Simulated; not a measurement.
# LaGe2Fe2, a composed functional: a self-consistent calculation at fixed positions

Program: an electronic-structure code (development build), plane waves with its own PAW datasets. The cell is a known structure type with other elements put in, then strained and with its atoms displaced. It was generated, and needn't be a real material.

## Input

Lengths are in Å, energies in eV and positions fractional. Keys for the starting density, mixing and convergence are left out.

```yaml
crystal:
  lattice:
    - [2.094156, 3.61536, 0.049697]
    - [-2.146545, 3.645606, 0.013334]
    - [0.06151, 0.061557, 7.027968]
  atoms:
    - { symbol: La, position: [0.001376, 0.994882, 0.000283] }
    - { symbol: Ge, position: [0.36027, 0.332652, 0.260932] }
    - { symbol: Ge, position: [0.674406, 0.660517, 0.746761] }
    - { symbol: Fe, position: [0.334797, 0.322902, 0.636163] }
    - { symbol: Fe, position: [0.674997, 0.659371, 0.364649] }
kpoints:
  mp_grid: { grid: [5, 5, 3], shift: [0.0, 0.0, 0.5] }
magnetization:
  spin_polarized: false
scf:
  occupations: { method: gaussian, width: 0.0749 }
  lower_state_search: "off"
hamiltonian:
  pseudopotentials: { kind: paw }
  xc: { exchange: rpw86, correlation: none }
basis:
  ecutwfc: 420
```

## Result

- Free energy: -23734.9440 eV per cell, -4746.9888 eV per atom (its zero depends on the PAW datasets)
- Energy extrapolated to zero smearing: -23734.9322 eV per cell
- Valence electrons: 71
- k-points at the start of the run: 38
- Spin: not polarised

Electrons near each atom are the smooth valence density's integral over a sphere (radii in Å: La 1.40, Ge 1.40, Fe 1.40). The spheres may overlap, only waves up to 11 Å⁻¹ are summed, and the values aren't ionic charges.

| Atom | Electrons |
|---|---|
| La 1 | 8.24 |
| Ge 2 | 13.16 |
| Ge 3 | 13.15 |
| Fe 4 | 15.43 |
| Fe 5 | 15.43 |

Long-wave Fourier components of the smooth valence density, as its integral over the cell times exp(-iG·r), in electrons:

| h k l | d, Å | Re | Im |
|---|---|---|---|
| 0 0 1 | 7.026 | -11.9 | 0.06 |
| 0 1 0 | 3.685 | -18.2 | -0.76 |
| 1 0 0 | 3.638 | -18.6 | 1.62 |
| 1 1 0 | 3.630 | -17.2 | 0.60 |
| 0 0 2 | 3.513 | -19.4 | 1.02 |
| 0 1 -1 | 3.272 | 14.4 | 0.51 |
| 1 0 1 | 3.263 | 11.6 | 1.37 |
| 0 1 1 | 3.255 | 11.0 | 1.43 |
| 1 1 1 | 3.248 | 16.0 | -2.15 |
| 1 1 -1 | 3.202 | 10.1 | 1.88 |
| 1 0 -1 | 3.200 | 13.4 | -1.26 |
| 1 0 2 | 2.558 | -2.76 | -1.16 |
| 0 1 -2 | 2.551 | 29.7 | 1.81 |
| 1 1 2 | 2.547 | 27.8 | -0.40 |

This state isn't known to be the ground state.
